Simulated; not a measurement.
# Fe4C4O12, PBE +U: a self-consistent calculation at fixed positions

Program: an electronic-structure code (development build), plane waves with its own PAW datasets. The cell matches entry 9016562 of the Crystallography Open Database, at 1.046 times its volume per atom.

## Input

Lengths are in Å, energies in eV and positions fractional. Keys for the starting density, mixing and convergence are left out.

```yaml
crystal:
  lattice:
    - [2.21663196, -1.27978018, 8.62700169]
    - [-2.21663196, 1.27977003, 4.31350084]
    - [2.21663196, 3.83932023, 0.0]
  atoms:
    - { symbol: Fe, position: [0.0, 0.0, 0.0] }
    - { symbol: Fe, position: [0.5, 0.0, 0.5] }
    - { symbol: Fe, position: [0.0, 0.5, 0.5] }
    - { symbol: Fe, position: [0.5, 0.5, 0.0] }
    - { symbol: C, position: [0.25, 0.25, 0.0] }
    - { symbol: C, position: [0.75, 0.25, 0.5] }
    - { symbol: C, position: [0.25, 0.75, 0.5] }
    - { symbol: C, position: [0.75, 0.75, 0.0] }
    - { symbol: O, position: [0.39375, 0.9625, 0.14375] }
    - { symbol: O, position: [0.89375, 0.9625, 0.64375] }
    - { symbol: O, position: [0.10625, 0.5375, 0.14375] }
    - { symbol: O, position: [0.60625, 0.5375, 0.64375] }
    - { symbol: O, position: [0.25, 0.25, 0.7125] }
    - { symbol: O, position: [0.75, 0.25, 0.2125] }
    - { symbol: O, position: [0.10625, 0.0375, 0.35625] }
    - { symbol: O, position: [0.60625, 0.0375, 0.85625] }
    - { symbol: O, position: [0.39375, 0.4625, 0.35625] }
    - { symbol: O, position: [0.89375, 0.4625, 0.85625] }
    - { symbol: O, position: [0.25, 0.75, 0.7875] }
    - { symbol: O, position: [0.75, 0.75, 0.2875] }
kpoints:
  mp_grid: { grid: [3, 5, 4], shift: [0.5, 0.5, 0.0] }
magnetization:
  spin_polarized: true
scf:
  occupations: { method: fermi_dirac }
hamiltonian:
  pseudopotentials: { kind: paw }
  xc: pbe
  hubbard:
    projectors: all-electron-ortho-atomic
    sites: [{ species: Fe, l: d, u: 7.04, j: 0.82 }]
basis:
  ecutwfc: 420
```

## Result

- Free energy: -25716.3513 eV per cell, -1285.8176 eV per atom (its zero depends on the PAW datasets)
- Energy extrapolated to zero smearing: -25716.3513 eV per cell
- Valence electrons: 152
- k-points at the start of the run: 31 (the crystal's symmetry wasn't imposed)
- Spin: collinear, with every site's spin moment under 0.01 μB

Electrons near each atom are the smooth valence density's integral over a sphere (radii in Å: Fe 1.40, C 1.06, O 0.95). The spheres may overlap, only waves up to 11 Å⁻¹ are summed, and the values aren't ionic charges.

| Atom | Electrons |
|---|---|
| Fe 1 | 16.87 |
| Fe 2 | 16.87 |
| Fe 3 | 16.87 |
| Fe 4 | 16.87 |
| C 5 | 6.13 |
| C 6 | 6.13 |
| C 7 | 6.13 |
| C 8 | 6.13 |
| O 9 | 6.12 |
| O 10 | 6.12 |
| O 11 | 6.12 |
| O 12 | 6.12 |
| O 13 | 6.12 |
| O 14 | 6.12 |
| O 15 | 6.12 |
| O 16 | 6.12 |
| O 17 | 6.12 |
| O 18 | 6.12 |
| O 19 | 6.12 |
| O 20 | 6.12 |

Long-wave Fourier components of the smooth valence density, as its integral over the cell times exp(-iG·r), in electrons:

| h k l | d, Å | Re | Im |
|---|---|---|---|
| 2 0 0 | 3.302 | 28.9 | 0.00 |
| 1 1 -1 | 3.302 | 28.9 | 0.00 |
| 1 1 1 | 3.302 | 28.9 | 0.00 |
| 3 1 -1 | 2.474 | 55.0 | 0.00 |
| 3 1 1 | 2.474 | 55.0 | 0.00 |
| 2 2 0 | 2.474 | 54.9 | 0.00 |
| 1 -1 -1 | 2.217 | 23.5 | 0.00 |
| 0 0 2 | 2.217 | 23.5 | 0.00 |
| 1 -1 1 | 2.217 | 23.5 | 0.00 |
| 4 2 0 | 2.157 | -9.25 | 0.00 |
| 3 2 -1 | 2.146 | 0.09 | 0.00 |
| 3 2 1 | 2.146 | -0.09 | 0.00 |
| 3 0 -1 | 1.972 | 28.7 | 0.00 |
| 2 1 -2 | 1.972 | -28.7 | 0.00 |

This state isn't known to be the ground state.
